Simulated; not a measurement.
# Rh4Ti4As4, PBE: a self-consistent calculation at fixed positions

Program: an electronic-structure code (development build), plane waves with its own PAW datasets. The cell matches entry 1008991 of the Crystallography Open Database, at 0.986 times its volume per atom.

## Input

Lengths are in Å, energies in eV and positions fractional. Keys for the starting density, mixing and convergence are left out.

```yaml
crystal:
  lattice:
    - [6.304386, 0.0, 0.0]
    - [0.0, 3.798159, 0.0]
    - [0.0, 0.0, 7.353458]
  atoms:
    - { symbol: Rh, position: [0.855, 0.25, 0.064] }
    - { symbol: Rh, position: [0.645, 0.75, 0.564] }
    - { symbol: Rh, position: [0.355, 0.25, 0.436] }
    - { symbol: Rh, position: [0.145, 0.75, 0.936] }
    - { symbol: Ti, position: [0.972, 0.25, 0.684] }
    - { symbol: Ti, position: [0.528, 0.75, 0.184] }
    - { symbol: Ti, position: [0.472, 0.25, 0.816] }
    - { symbol: Ti, position: [0.028, 0.75, 0.316] }
    - { symbol: As, position: [0.243, 0.25, 0.122] }
    - { symbol: As, position: [0.257, 0.75, 0.622] }
    - { symbol: As, position: [0.743, 0.25, 0.378] }
    - { symbol: As, position: [0.757, 0.75, 0.878] }
kpoints:
  mp_grid: { grid: [3, 5, 3], shift: [0.5, 0.5, 0.0] }
magnetization:
  spin_polarized: false
scf:
  occupations: { method: fermi_dirac, width: 0.0263 }
  lower_state_search: "off"
hamiltonian:
  pseudopotentials: { kind: paw }
  xc: pbe
basis:
  ecutwfc: 420
```

## Result

- Free energy: -55045.1184 eV per cell, -4587.0932 eV per atom (its zero depends on the PAW datasets)
- Energy extrapolated to zero smearing: -55045.1177 eV per cell
- Valence electrons: 176
- k-points at the start of the run: 12
- Spin: not polarised

Electrons near each atom are the smooth valence density's integral over a sphere (radii in Å: Rh 1.40, Ti 1.40, As 1.40). The spheres may overlap, only waves up to 11 Å⁻¹ are summed, and the values aren't ionic charges.

| Atom | Electrons |
|---|---|
| Rh 1 | 16.68 |
| Rh 2 | 16.68 |
| Rh 3 | 16.68 |
| Rh 4 | 16.68 |
| Ti 5 | 10.94 |
| Ti 6 | 10.94 |
| Ti 7 | 10.94 |
| Ti 8 | 10.94 |
| As 9 | 14.72 |
| As 10 | 14.72 |
| As 11 | 14.72 |
| As 12 | 14.72 |

Long-wave Fourier components of the smooth valence density, as its integral over the cell times exp(-iG·r), in electrons:

| h k l | d, Å | Re | Im |
|---|---|---|---|
| 1 0 1 | 4.786 | 18.0 | 0.00 |
| 1 0 -1 | 4.786 | 18.0 | 0.00 |
| 0 0 2 | 3.677 | 13.4 | 0.00 |
| 0 1 1 | 3.375 | -19.2 | 0.00 |
| 0 1 -1 | 3.375 | 19.2 | 0.00 |
| 1 0 2 | 3.176 | -12.0 | 0.00 |
| 1 0 -2 | 3.176 | 12.0 | 0.00 |
| 2 0 0 | 3.152 | -24.0 | 0.00 |
| 1 1 1 | 2.975 | 0.22 | 0.00 |
| 1 1 -1 | 2.975 | 0.22 | 0.00 |
| 1 -1 1 | 2.975 | -0.22 | 0.00 |
| 1 -1 -1 | 2.975 | -0.22 | 0.00 |
| 2 0 1 | 2.897 | 4.52 | 0.00 |
| 2 0 -1 | 2.897 | -4.52 | 0.00 |

This state isn't known to be the ground state.
